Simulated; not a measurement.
# Mg2C2Rh6, PBE: a self-consistent calculation at fixed positions

Program: an electronic-structure code (development build), plane waves with its own PAW datasets. The cell is disordered. It was generated, and needn't be a real material.

## Input

Lengths are in Å, energies in eV and positions fractional. Keys for the starting density, mixing and convergence are left out.

```yaml
crystal:
  lattice:
    - [5.041451, 0.289976, 0.334937]
    - [0.097175, 4.334099, 0.719427]
    - [0.476433, -0.549867, 6.195023]
  atoms:
    - { symbol: Mg, position: [0.729523, 0.545504, 0.427643] }
    - { symbol: Mg, position: [0.216301, 0.608329, 0.440622] }
    - { symbol: C, position: [0.670917, 0.881036, 0.000963] }
    - { symbol: C, position: [0.845846, 0.011862, 0.266014] }
    - { symbol: Rh, position: [0.435176, 0.671259, 0.774855] }
    - { symbol: Rh, position: [0.619805, 0.349786, 0.082548] }
    - { symbol: Rh, position: [0.877524, 0.993271, 0.630526] }
    - { symbol: Rh, position: [0.457076, 0.082744, 0.4483] }
    - { symbol: Rh, position: [0.172893, 0.161521, 0.889902] }
    - { symbol: Rh, position: [0.042024, 0.651127, 0.077138] }
kpoints:
  mp_grid: { grid: [4, 4, 3], shift: [0.0, 0.5, 0.5] }
magnetization:
  spin_polarized: false
scf:
  occupations: { method: fermi_dirac }
  lower_state_search: "off"
hamiltonian:
  pseudopotentials: { kind: paw }
  xc: pbe
basis:
  ecutwfc: 420
```

## Result

- Free energy: -42760.0167 eV per cell, -4276.0017 eV per atom (its zero depends on the PAW datasets)
- Energy extrapolated to zero smearing: -42759.8657 eV per cell
- Valence electrons: 130
- k-points at the start of the run: 24
- Spin: not polarised

Electrons near each atom are the smooth valence density's integral over a sphere (radii in Å: Mg 1.40, C 1.06, Rh 1.40). The spheres may overlap, only waves up to 11 Å⁻¹ are summed, and the values aren't ionic charges.

| Atom | Electrons |
|---|---|
| Mg 1 | 9.70 |
| Mg 2 | 9.55 |
| C 3 | 3.49 |
| C 4 | 3.61 |
| Rh 5 | 16.50 |
| Rh 6 | 16.51 |
| Rh 7 | 16.32 |
| Rh 8 | 16.55 |
| Rh 9 | 16.27 |
| Rh 10 | 16.60 |

Long-wave Fourier components of the smooth valence density, as its integral over the cell times exp(-iG·r), in electrons:

| h k l | d, Å | Re | Im |
|---|---|---|---|
| 0 0 1 | 6.165 | 2.43 | 5.56 |
| 1 0 0 | 4.997 | -5.62 | -0.50 |
| 0 1 0 | 4.367 | 1.11 | 3.67 |
| 1 0 1 | 4.157 | 19.8 | -5.49 |
| 0 1 1 | 3.680 | -17.3 | 8.24 |
| 1 0 -1 | 3.655 | -1.38 | -5.12 |
| 0 1 -1 | 3.458 | -8.54 | -18.5 |
| 1 1 0 | 3.427 | 8.83 | 9.39 |
| 1 1 1 | 3.193 | 18.6 | 3.70 |
| 1 -1 0 | 3.166 | 1.57 | -6.15 |
| 0 0 2 | 3.083 | 20.9 | 2.33 |
| 1 -1 1 | 2.857 | -20.0 | 11.5 |
| 1 1 -1 | 2.830 | -10.3 | -11.8 |
| 1 0 2 | 2.792 | 22.6 | -11.5 |

This state isn't known to be the ground state.
